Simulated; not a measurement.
# Sb2Ni2O2C2, r2SCAN: a self-consistent calculation at fixed positions

Program: an electronic-structure code (development build), plane waves with its own PAW datasets. The cell is a known structure type with other elements put in, then strained and with its atoms displaced. It was generated, and needn't be a real material.

## Input

Lengths are in Å, energies in eV and positions fractional. Keys for the starting density, mixing and convergence are left out.

```yaml
crystal:
  lattice:
    - [3.717062, -0.02149, -0.046954]
    - [-0.02149, 3.797469, -0.007814]
    - [-0.093998, -0.015642, 7.570927]
  atoms:
    - { symbol: Sb, position: [0.263638, 0.262067, 0.145453] }
    - { symbol: Sb, position: [0.74009, 0.753598, 0.852924] }
    - { symbol: Ni, position: [0.775876, 0.241641, 0.494836] }
    - { symbol: Ni, position: [0.262625, 0.757839, 0.514955] }
    - { symbol: O, position: [0.774985, 0.256849, 0.021352] }
    - { symbol: O, position: [0.256475, 0.741536, 0.000736] }
    - { symbol: C, position: [0.240277, 0.263507, 0.621493] }
    - { symbol: C, position: [0.763441, 0.759437, 0.376369] }
kpoints:
  mp_grid: { grid: [5, 5, 3], shift: [0.0, 0.0, 0.5] }
magnetization:
  spin_polarized: false
scf:
  occupations: { method: gaussian, width: 0.1045 }
hamiltonian:
  pseudopotentials: { kind: paw }
  xc: r2scan
basis:
  ecutwfc: 500
```

## Result

- Free energy: -26321.6371 eV per cell, -3290.2046 eV per atom (its zero depends on the PAW datasets)
- Energy extrapolated to zero smearing: -26321.6277 eV per cell
- Valence electrons: 86
- k-points at the start of the run: 38
- Spin: not polarised

Electrons near each atom are the smooth valence density's integral over a sphere (radii in Å: Sb 1.40, Ni 1.38, O 0.95, C 1.06). The spheres may overlap, only waves up to 11 Å⁻¹ are summed, and the values aren't ionic charges.

| Atom | Electrons |
|---|---|
| Sb 1 | 13.12 |
| Sb 2 | 12.94 |
| Ni 3 | 17.96 |
| Ni 4 | 17.91 |
| O 5 | 5.80 |
| O 6 | 5.79 |
| C 7 | 3.52 |
| C 8 | 3.46 |

Long-wave Fourier components of the smooth valence density, as its integral over the cell times exp(-iG·r), in electrons:

| h k l | d, Å | Re | Im |
|---|---|---|---|
| 0 0 1 | 7.569 | -11.8 | 0.29 |
| 0 1 0 | 3.797 | 0.43 | 0.02 |
| 0 0 2 | 3.784 | 33.7 | -3.25 |
| 1 0 0 | 3.716 | 0.70 | -0.20 |
| 0 1 -1 | 3.400 | 11.9 | -0.49 |
| 0 1 1 | 3.388 | -16.2 | 0.60 |
| 1 0 -1 | 3.369 | 7.39 | 0.11 |
| 1 0 1 | 3.303 | -10.8 | -0.15 |
| 0 1 -2 | 2.686 | 18.2 | -1.24 |
| 1 0 -2 | 2.685 | 23.4 | -0.74 |
| 0 1 2 | 2.675 | -16.1 | 0.76 |
| 1 -1 0 | 2.671 | -13.7 | 4.84 |
| 1 1 0 | 2.641 | 13.8 | -2.51 |
| 1 0 2 | 2.619 | -19.1 | 0.11 |

This state isn't known to be the ground state.
